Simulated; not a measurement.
# Cu2S4Rb2, r2SCANh: a self-consistent calculation at fixed positions

Program: an electronic-structure code (development build), plane waves with its own PAW datasets. The cell is a known structure type with other elements put in, then strained and with its atoms displaced. It was generated, and needn't be a real material.

## Input

Lengths are in Å, energies in eV and positions fractional. Keys for the starting density, mixing and convergence are left out.

```yaml
crystal:
  lattice:
    - [5.764612, 0.083115, 0.095088]
    - [2.785259, -6.856496, 0.05729]
    - [-0.098913, 0.008683, -6.29095]
  atoms:
    - { symbol: Cu, position: [0.973147, 0.999296, 0.732174] }
    - { symbol: Cu, position: [0.011805, 0.015399, 0.244403] }
    - { symbol: S, position: [0.088951, 0.808905, 0.007306] }
    - { symbol: S, position: [0.934458, 0.206452, 0.520555] }
    - { symbol: S, position: [0.888627, 0.17468, 0.992604] }
    - { symbol: S, position: [0.093539, 0.793359, 0.515388] }
    - { symbol: Rb, position: [0.312804, 0.372553, 0.752092] }
    - { symbol: Rb, position: [0.692036, 0.631055, 0.243986] }
kpoints:
  mp_grid: { grid: [2, 2, 2], shift: [0, 0, 0] }
magnetization:
  spin_polarized: false
scf:
  occupations: { method: fermi_dirac }
hamiltonian:
  pseudopotentials: { kind: paw }
  xc: r2scanh
total_charge: -2
basis:
  ecutwfc: 500
```

## Result

The hybrid ran on the mesh above. Its free energy and density were then corrected to a 4×3×3 mesh, by adding the change that an r2SCAN run showed between the two meshes.

- Free energy: -23432.6001 eV per cell, -2929.0750 eV per atom (its zero depends on the PAW datasets)
- Valence electrons: 82
- k-points at the start of the run: 8
- Spin: not polarised

Electrons near each atom are the smooth valence density's integral over a sphere (radii in Å: Cu 1.40, S 1.32, Rb 1.40). The spheres may overlap, only waves up to 11 Å⁻¹ are summed, and the values aren't ionic charges.

| Atom | Electrons |
|---|---|
| Cu 1 | 20.03 |
| Cu 2 | 19.67 |
| S 3 | 5.66 |
| S 4 | 5.74 |
| S 5 | 5.95 |
| S 6 | 5.70 |
| Rb 7 | 7.51 |
| Rb 8 | 7.49 |

Long-wave Fourier components of the smooth valence density, as its integral over the cell times exp(-iG·r), in electrons:

| h k l | d, Å | Re | Im |
|---|---|---|---|
| 0 1 0 | 6.896 | 32.5 | -1.31 |
| 0 0 1 | 6.288 | -0.97 | 1.06 |
| 1 0 0 | 5.370 | 45.6 | 1.49 |
| 1 1 0 | 5.262 | 43.3 | 0.62 |
| 0 1 -1 | 4.655 | -8.14 | 0.06 |
| 0 1 1 | 4.638 | 7.53 | 0.34 |
| 1 0 -1 | 4.143 | -8.43 | 0.57 |
| 1 1 -1 | 4.098 | 15.5 | 0.02 |
| 1 0 1 | 4.027 | 4.43 | 1.16 |
| 1 1 1 | 3.976 | -15.2 | 1.53 |
| 1 -1 0 | 3.644 | 37.4 | 3.00 |
| 1 2 0 | 3.544 | 35.4 | -1.57 |
| 0 2 0 | 3.448 | 19.6 | -3.29 |
| 1 -1 -1 | 3.178 | 4.93 | 0.00 |

This state isn't known to be the ground state.
